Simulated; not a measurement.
# Cs2BiAgCl6, a composed functional: a self-consistent calculation at fixed positions

Program: an electronic-structure code (development build), plane waves with its own PAW datasets. The cell is a known structure type with other elements put in, at an estimated volume. It was generated, and needn't be a real material.

## Input

Lengths are in Å, energies in eV and positions fractional. Keys for the starting density, mixing and convergence are left out.

```yaml
crystal:
  lattice:
    - [0.0, 5.288008, 5.288008]
    - [5.288008, 0.0, 5.288008]
    - [5.288008, 5.288008, 0.0]
  atoms:
    - { symbol: Cs, position: [0.25, 0.25, 0.25] }
    - { symbol: Cs, position: [0.75, 0.75, 0.75] }
    - { symbol: Bi, position: [0.0, 0.0, 0.0] }
    - { symbol: Ag, position: [0.5, 0.5, 0.5] }
    - { symbol: Cl, position: [0.76021, 0.23979, 0.23979] }
    - { symbol: Cl, position: [0.23979, 0.76021, 0.23979] }
    - { symbol: Cl, position: [0.23979, 0.76021, 0.76021] }
    - { symbol: Cl, position: [0.76021, 0.23979, 0.76021] }
    - { symbol: Cl, position: [0.23979, 0.23979, 0.76021] }
    - { symbol: Cl, position: [0.76021, 0.76021, 0.23979] }
kpoints:
  mp_grid: { grid: [2, 2, 2], shift: [0, 0, 0] }
magnetization:
  spin_polarized: false
scf:
  occupations: { method: fermi_dirac }
hamiltonian:
  pseudopotentials: { kind: paw }
  xc:
    exchange: pbe
    correlation: pbe
    exx: { coeff: 0.483, omega: 0.224 }
basis:
  ecutwfc: 420
```

## Result

The hybrid ran on the mesh above. Its free energy and density were then corrected to a 3×3×3 mesh, by adding the change that a PBE run showed between the two meshes.

- Free energy: -37859.8442 eV per cell, -3785.9844 eV per atom (its zero depends on the PAW datasets)
- Valence electrons: 94
- k-points at the start of the run: 3
- Spin: not polarised

Electrons near each atom are the smooth valence density's integral over a sphere (radii in Å: Cs 1.40, Bi 1.40, Ag 1.40, Cl 1.28). The spheres may overlap, only waves up to 11 Å⁻¹ are summed, and the values aren't ionic charges.

| Atom | Electrons |
|---|---|
| Cs 1 | 6.68 |
| Cs 2 | 6.68 |
| Bi 3 | 12.78 |
| Ag 4 | 17.87 |
| Cl 5 | 6.30 |
| Cl 6 | 6.30 |
| Cl 7 | 6.30 |
| Cl 8 | 6.30 |
| Cl 9 | 6.30 |
| Cl 10 | 6.30 |

Long-wave Fourier components of the smooth valence density, as its integral over the cell times exp(-iG·r), in electrons:

| h k l | d, Å | Re | Im |
|---|---|---|---|
| 0 0 1 | 6.106 | -2.36 | 0.00 |
| 0 1 0 | 6.106 | -2.36 | 0.00 |
| 1 0 0 | 6.106 | -2.36 | 0.00 |
| 1 1 1 | 6.106 | -2.36 | 0.00 |
| 0 1 1 | 5.288 | 27.4 | 0.00 |
| 1 0 1 | 5.288 | 27.4 | 0.00 |
| 1 1 0 | 5.288 | 27.4 | 0.00 |
| 1 2 1 | 3.739 | 23.5 | 0.00 |
| 2 1 1 | 3.739 | 23.5 | 0.00 |
| 0 1 -1 | 3.739 | 23.5 | 0.00 |
| 1 0 -1 | 3.739 | 23.5 | 0.00 |
| 1 1 2 | 3.739 | 23.5 | 0.00 |
| 1 -1 0 | 3.739 | 23.5 | 0.00 |
| 1 2 2 | 3.189 | -5.43 | 0.00 |

This state isn't known to be the ground state.
